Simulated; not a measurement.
# Sc2Au2Si2, PBE with spin-orbit coupling: a self-consistent calculation at fixed positions

Program: an electronic-structure code (development build), plane waves with its own PAW datasets. The cell is strained, with displaced atoms. It was generated, and needn't be a real material.

## Input

Lengths are in Å, energies in eV and positions fractional. Keys for the starting density, mixing and convergence are left out.

```yaml
crystal:
  lattice:
    - [4.287982, 0.0451, -0.038785]
    - [-2.104934, 3.599291, 0.022224]
    - [-0.062643, 0.00528, 6.741905]
  atoms:
    - { symbol: Sc, position: [0.949006, 0.987006, 0.505984] }
    - { symbol: Au, position: [0.635243, 0.311939, 0.223418] }
    - { symbol: Au, position: [0.631297, 0.334369, 0.79233] }
    - { symbol: Sc, position: [0.017283, 0.997354, 0.991848] }
    - { symbol: Si, position: [0.336228, 0.724953, 0.301973] }
    - { symbol: Si, position: [0.282903, 0.674703, 0.724674] }
kpoints:
  mp_grid: { grid: [5, 5, 3], shift: [0.0, 0.5, 0.5] }
magnetization:
  noncollinear: true
  spin_orbit: true
scf:
  occupations: { method: fermi_dirac }
hamiltonian:
  pseudopotentials: { kind: paw_fr }
  xc: pbe
basis:
  ecutwfc: 420
```

## Result

- Free energy: -31920.8823 eV per cell, -5320.1470 eV per atom (its zero depends on the PAW datasets)
- Energy extrapolated to zero smearing: -31920.8595 eV per cell
- Valence electrons: 68
- k-points at the start of the run: 38
- Spin: spinor wavefunctions, with every site's spin moment under 0.01 μB

Electrons near each atom are the smooth valence density's integral over a sphere (radii in Å: Sc 1.40, Au 1.40, Si 1.40). The spheres may overlap, only waves up to 11 Å⁻¹ are summed, and the values aren't ionic charges.

| Atom | Electrons |
|---|---|
| Sc 1 | 9.61 |
| Au 2 | 18.18 |
| Au 3 | 18.17 |
| Sc 4 | 9.64 |
| Si 5 | 3.74 |
| Si 6 | 3.59 |

Long-wave Fourier components of the smooth valence density, as the integral over the cell of the density times exp(-iG·r), in electrons:

| h k l | d, Å | Re | Im |
|---|---|---|---|
| 0 0 1 | 6.741 | 5.83 | 0.60 |
| 1 0 0 | 3.724 | -5.23 | 18.7 |
| 1 -1 0 | 3.655 | 1.80 | -22.2 |
| 0 1 0 | 3.621 | 1.63 | -20.3 |
| 0 0 2 | 3.370 | -11.8 | 2.94 |
| 1 0 -1 | 3.280 | -3.64 | 0.74 |
| 1 0 1 | 3.239 | -2.45 | 2.61 |
| 1 -1 -1 | 3.236 | -1.72 | -10.3 |
| 0 1 1 | 3.192 | -3.18 | -6.95 |
| 1 -1 1 | 3.191 | -0.74 | -5.25 |
| 0 1 -1 | 3.188 | -1.27 | -4.51 |
| 1 0 -2 | 2.518 | 23.3 | -9.81 |
| 1 -1 -2 | 2.498 | 15.6 | 16.0 |
| 1 0 2 | 2.481 | 21.0 | -12.1 |

This state isn't known to be the ground state.
